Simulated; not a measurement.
# CaB6, LDA: a self-consistent calculation at fixed positions

Program: an electronic-structure code (development build), plane waves with its own PAW datasets. The cell is a known structure type with other elements put in, then strained and with its atoms displaced. It was generated, and needn't be a real material.

## Input

Lengths are in Å, energies in eV and positions fractional. Keys for the starting density, mixing and convergence are left out.

```yaml
crystal:
  lattice:
    - [3.997009, -0.101523, -0.00234]
    - [-0.101523, 4.057079, -0.039024]
    - [-0.00234, -0.039024, 4.058273]
  atoms:
    - { symbol: Ca, position: [0.970176, 0.973494, 0.922396] }
    - { symbol: B, position: [0.5041, 0.494073, 0.219694] }
    - { symbol: B, position: [0.505955, 0.417396, 0.847817] }
    - { symbol: B, position: [0.201687, 0.496904, 0.504861] }
    - { symbol: B, position: [0.748118, 0.55275, 0.557626] }
    - { symbol: B, position: [0.468135, 0.175913, 0.482155] }
    - { symbol: B, position: [0.501565, 0.816693, 0.483808] }
kpoints:
  mp_grid: { grid: [5, 5, 5], shift: [0.0, 0.5, 0.5] }
magnetization:
  spin_polarized: false
scf:
  occupations: { method: fermi_dirac, width: 0.0172 }
  lower_state_search: "off"
hamiltonian:
  pseudopotentials: { kind: paw }
  xc: lda
basis:
  ecutwfc: 420
```

## Result

- Free energy: -2671.1604 eV per cell, -381.5943 eV per atom (its zero depends on the PAW datasets)
- Energy extrapolated to zero smearing: -2671.1595 eV per cell
- Valence electrons: 28
- k-points at the start of the run: 63
- Spin: not polarised

Electrons near each atom are the smooth valence density's integral over a sphere (radii in Å: Ca 1.40, B 1.15). The spheres may overlap, only waves up to 11 Å⁻¹ are summed, and the values aren't ionic charges.

| Atom | Electrons |
|---|---|
| Ca 1 | 8.59 |
| B 2 | 3.93 |
| B 3 | 3.56 |
| B 4 | 3.45 |
| B 5 | 3.85 |
| B 6 | 3.78 |
| B 7 | 3.95 |

Long-wave Fourier components of the smooth valence density, as its integral over the cell times exp(-iG·r), in electrons:

| h k l | d, Å | Re | Im |
|---|---|---|---|
| 0 0 1 | 4.058 | -0.27 | 3.33 |
| 0 1 0 | 4.053 | 0.87 | 0.78 |
| 1 0 0 | 3.993 | -0.56 | 1.18 |
| 1 -1 0 | 2.919 | 7.18 | -0.79 |
| 0 1 -1 | 2.896 | 5.27 | -2.38 |
| 1 0 -1 | 2.849 | 6.85 | -1.93 |
| 1 0 1 | 2.844 | 4.92 | 4.23 |
| 0 1 1 | 2.840 | 4.83 | 2.16 |
| 1 1 0 | 2.775 | 5.14 | 2.21 |
| 1 -1 1 | 2.384 | 5.88 | 1.77 |
| 1 -1 -1 | 2.356 | 4.58 | -2.17 |
| 1 1 -1 | 2.306 | 6.45 | 0.06 |
| 1 1 1 | 2.275 | 4.91 | 3.20 |
| 0 0 2 | 2.029 | 3.54 | 3.16 |

This state isn't known to be the ground state.
